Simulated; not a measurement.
# C4H4La2O2Br2, r2SCAN: a self-consistent calculation at fixed positions

Program: an electronic-structure code (development build), plane waves with its own PAW datasets. The cell is a stack of two films. It was generated, and needn't be a real material.

## Input

Lengths are in Å, energies in eV and positions fractional. Keys for the starting density, mixing and convergence are left out.

```yaml
crystal:
  lattice:
    - [7.044368, 0.208059, -0.073147]
    - [0.126606, 4.042749, 0.098172]
    - [-0.099484, 0.219421, 9.050474]
  atoms:
    - { symbol: C, position: [0.861574, 0.736467, 0.374978] }
    - { symbol: C, position: [0.986605, 0.901366, 0.312956] }
    - { symbol: C, position: [0.361485, 0.446681, 0.115982] }
    - { symbol: C, position: [0.482847, 0.277405, 0.177019] }
    - { symbol: H, position: [0.755258, 0.667177, 0.026132] }
    - { symbol: H, position: [0.09515, 0.055614, 0.263016] }
    - { symbol: H, position: [0.253524, 0.585169, 0.056813] }
    - { symbol: H, position: [0.597751, 0.13868, 0.227461] }
    - { symbol: La, position: [0.016484, 0.552063, 0.566948] }
    - { symbol: La, position: [0.684263, 0.057416, 0.813434] }
    - { symbol: O, position: [0.849319, 0.559371, 0.811798] }
    - { symbol: O, position: [0.853821, 0.052444, 0.566461] }
    - { symbol: Br, position: [0.481725, 0.558443, 0.566545] }
    - { symbol: Br, position: [0.216391, 0.057964, 0.81305] }
kpoints:
  mp_grid: { grid: [3, 5, 2], shift: [0.5, 0.0, 0.5] }
magnetization:
  spin_polarized: false
scf:
  occupations: { method: fermi_dirac }
  lower_state_search: "off"
hamiltonian:
  pseudopotentials: { kind: paw }
  xc: r2scan
basis:
  ecutwfc: 500
```

## Result

- Free energy: -20322.6946 eV per cell, -1451.6210 eV per atom (its zero depends on the PAW datasets)
- Energy extrapolated to zero smearing: -20322.6000 eV per cell
- Valence electrons: 68
- k-points at the start of the run: 15
- Spin: not polarised

Electrons near each atom are the smooth valence density's integral over a sphere (radii in Å: C 1.06, H 0.66, La 1.40, O 0.95, Br 1.40). The spheres may overlap, only waves up to 11 Å⁻¹ are summed, and the values aren't ionic charges.

| Atom | Electrons |
|---|---|
| C 1 | 4.26 |
| C 2 | 4.38 |
| C 3 | 4.62 |
| C 4 | 4.61 |
| H 5 | 0.48 |
| H 6 | 0.80 |
| H 7 | 0.89 |
| H 8 | 0.89 |
| La 9 | 8.42 |
| La 10 | 8.15 |
| O 11 | 5.60 |
| O 12 | 5.61 |
| Br 13 | 6.08 |
| Br 14 | 6.10 |

Long-wave Fourier components of the smooth valence density, as its integral over the cell times exp(-iG·r), in electrons:

| h k l | d, Å | Re | Im |
|---|---|---|---|
| 0 0 1 | 9.041 | -9.40 | 14.7 |
| 1 0 0 | 7.033 | 7.37 | 9.80 |
| 1 0 -1 | 5.616 | -3.77 | -7.93 |
| 1 0 1 | 5.489 | -17.6 | -0.96 |
| 0 0 2 | 4.520 | -4.53 | -1.73 |
| 0 1 0 | 4.034 | -1.27 | 1.18 |
| 1 0 -2 | 3.844 | 7.82 | -7.71 |
| 1 0 2 | 3.762 | -4.91 | 4.35 |
| 0 1 1 | 3.753 | 2.28 | -4.08 |
| 0 1 -1 | 3.618 | 0.74 | -6.96 |
| 1 1 0 | 3.596 | -1.01 | 11.7 |
| 2 0 0 | 3.517 | 2.47 | 9.46 |
| 1 -1 0 | 3.409 | 4.71 | -3.79 |
| 1 1 1 | 3.379 | 3.01 | -7.18 |

This state isn't known to be the ground state.
